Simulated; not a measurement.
# Y2Cl2Mo2O8, PBE: a self-consistent calculation at fixed positions

Program: an electronic-structure code (development build), plane waves with its own PAW datasets. The cell matches entry 4304780 of the Crystallography Open Database, at 1.024 times its volume per atom.

## Input

Lengths are in Å, energies in eV and positions fractional. Keys for the starting density, mixing and convergence are left out.

```yaml
crystal:
  lattice:
    - [5.135688, 3.632055, 0.0]
    - [5.135688, -3.632055, 0.0]
    - [2.02329, 0.0, -6.56456]
  atoms:
    - { symbol: "Y", position: [0.22105, 0.22105, 0.88962] }
    - { symbol: "Y", position: [0.77895, 0.77895, 0.11038] }
    - { symbol: Cl, position: [0.00979, 0.00979, 0.23778] }
    - { symbol: Cl, position: [0.99021, 0.99021, 0.76222] }
    - { symbol: Mo, position: [0.36315, 0.36315, 0.2692] }
    - { symbol: Mo, position: [0.63685, 0.63685, 0.7308] }
    - { symbol: O, position: [0.2958, 0.2958, 0.5338] }
    - { symbol: O, position: [0.7042, 0.7042, 0.4662] }
    - { symbol: O, position: [0.4583, 0.4583, 0.797] }
    - { symbol: O, position: [0.5417, 0.5417, 0.203] }
    - { symbol: O, position: [0.50958, 0.88778, 0.8468] }
    - { symbol: O, position: [0.11222, 0.49042, 0.1532] }
    - { symbol: O, position: [0.49042, 0.11222, 0.1532] }
    - { symbol: O, position: [0.88778, 0.50958, 0.8468] }
kpoints:
  mp_grid: { grid: [3, 3, 3], shift: [0.5, 0.5, 0.5] }
magnetization:
  spin_polarized: false
scf:
  occupations: { method: fermi_dirac }
  lower_state_search: "off"
hamiltonian:
  pseudopotentials: { kind: paw }
  xc: pbe
basis:
  ecutwfc: 420
```

## Result

- Free energy: -24323.5273 eV per cell, -1737.3948 eV per atom (its zero depends on the PAW datasets)
- Energy extrapolated to zero smearing: -24323.5273 eV per cell
- Valence electrons: 112
- k-points at the start of the run: 10
- Spin: not polarised

Electrons near each atom are the smooth valence density's integral over a sphere (radii in Å: Y 1.40, Cl 1.28, Mo 1.40, O 0.95). The spheres may overlap, only waves up to 11 Å⁻¹ are summed, and the values aren't ionic charges.

| Atom | Electrons |
|---|---|
| Y 1 | 8.80 |
| Y 2 | 8.80 |
| Cl 3 | 6.25 |
| Cl 4 | 6.25 |
| Mo 5 | 14.36 |
| Mo 6 | 14.36 |
| O 7 | 5.75 |
| O 8 | 5.75 |
| O 9 | 5.75 |
| O 10 | 5.75 |
| O 11 | 5.76 |
| O 12 | 5.76 |
| O 13 | 5.76 |
| O 14 | 5.76 |

Long-wave Fourier components of the smooth valence density, as its integral over the cell times exp(-iG·r), in electrons:

| h k l | d, Å | Re | Im |
|---|---|---|---|
| 0 0 1 | 6.565 | 17.0 | 0.00 |
| 0 1 0 | 5.839 | -16.6 | 0.00 |
| 1 0 0 | 5.839 | -16.6 | 0.00 |
| 1 1 0 | 4.908 | -23.7 | 0.00 |
| 0 1 1 | 4.801 | -5.08 | 0.00 |
| 1 0 1 | 4.801 | -5.08 | 0.00 |
| 1 1 1 | 4.641 | 18.6 | 0.00 |
| 0 1 -1 | 4.027 | 10.4 | 0.00 |
| 1 0 -1 | 4.027 | 10.4 | 0.00 |
| 1 -1 0 | 3.632 | 44.6 | 0.00 |
| 1 1 -1 | 3.471 | -28.3 | 0.00 |
| 0 0 2 | 3.282 | -27.3 | 0.00 |
| 1 1 2 | 3.198 | -5.69 | 0.00 |
| 1 -1 1 | 3.178 | -6.78 | 0.00 |

This state isn't known to be the ground state.
